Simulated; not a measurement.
# Co2B6V2, PBE: a self-consistent calculation at fixed positions

Program: an electronic-structure code (development build), plane waves with its own PAW datasets. The cell is disordered. It was generated, and needn't be a real material.

## Input

Lengths are in Å, energies in eV and positions fractional. Keys for the starting density, mixing and convergence are left out.

```yaml
crystal:
  lattice:
    - [5.03665, 0.423229, 0.169984]
    - [-0.299189, 4.251407, -0.358774]
    - [0.854786, -0.850379, 3.893569]
  atoms:
    - { symbol: Co, position: [0.132047, 0.657444, 0.478375] }
    - { symbol: Co, position: [0.741443, 0.814632, 0.861557] }
    - { symbol: B, position: [0.924648, 0.57881, 0.11191] }
    - { symbol: B, position: [0.400715, 0.628681, 0.804851] }
    - { symbol: V, position: [0.501008, 0.255561, 0.326428] }
    - { symbol: V, position: [0.115892, 0.030519, 0.055071] }
    - { symbol: B, position: [0.877686, 0.115576, 0.554295] }
    - { symbol: B, position: [0.684567, 0.391721, 0.898979] }
    - { symbol: B, position: [0.491278, 0.081348, 0.748742] }
    - { symbol: B, position: [0.145417, 0.337524, 0.735324] }
kpoints:
  mp_grid: { grid: [4, 5, 5], shift: [0.5, 0.5, 0.5] }
magnetization:
  spin_polarized: false
scf:
  occupations: { method: fermi_dirac }
  lower_state_search: "off"
hamiltonian:
  pseudopotentials: { kind: paw }
  xc: pbe
basis:
  ecutwfc: 420
```

## Result

- Free energy: -17007.3032 eV per cell, -1700.7303 eV per atom (its zero depends on the PAW datasets)
- Energy extrapolated to zero smearing: -17007.1892 eV per cell
- Valence electrons: 78
- k-points at the start of the run: 50
- Spin: not polarised

Electrons near each atom are the smooth valence density's integral over a sphere (radii in Å: Co 1.39, B 1.15, V 1.40). The spheres may overlap, only waves up to 11 Å⁻¹ are summed, and the values aren't ionic charges.

| Atom | Electrons |
|---|---|
| Co 1 | 17.64 |
| Co 2 | 18.23 |
| B 3 | 3.36 |
| B 4 | 3.33 |
| V 5 | 13.16 |
| V 6 | 13.26 |
| B 7 | 3.37 |
| B 8 | 3.83 |
| B 9 | 3.49 |
| B 10 | 3.54 |

Long-wave Fourier components of the smooth valence density, as its integral over the cell times exp(-iG·r), in electrons:

| h k l | d, Å | Re | Im |
|---|---|---|---|
| 1 0 0 | 4.912 | 6.63 | -1.77 |
| 0 1 0 | 4.063 | 4.84 | 10.3 |
| 0 0 1 | 3.774 | 1.44 | 2.80 |
| 1 0 1 | 3.410 | -11.9 | 14.3 |
| 0 1 -1 | 3.333 | 29.4 | -1.67 |
| 1 1 0 | 3.269 | -3.45 | 18.7 |
| 1 -1 0 | 3.009 | 4.83 | -8.33 |
| 1 -1 1 | 2.958 | 9.69 | 9.87 |
| 1 0 -1 | 2.699 | 10.7 | 10.7 |
| 1 1 -1 | 2.593 | -9.58 | -8.14 |
| 2 0 0 | 2.456 | -3.29 | -18.5 |
| 0 1 1 | 2.414 | 1.71 | 2.21 |
| 1 1 1 | 2.364 | -3.13 | -26.2 |
| 2 0 1 | 2.327 | -10.8 | -11.0 |

This state isn't known to be the ground state.
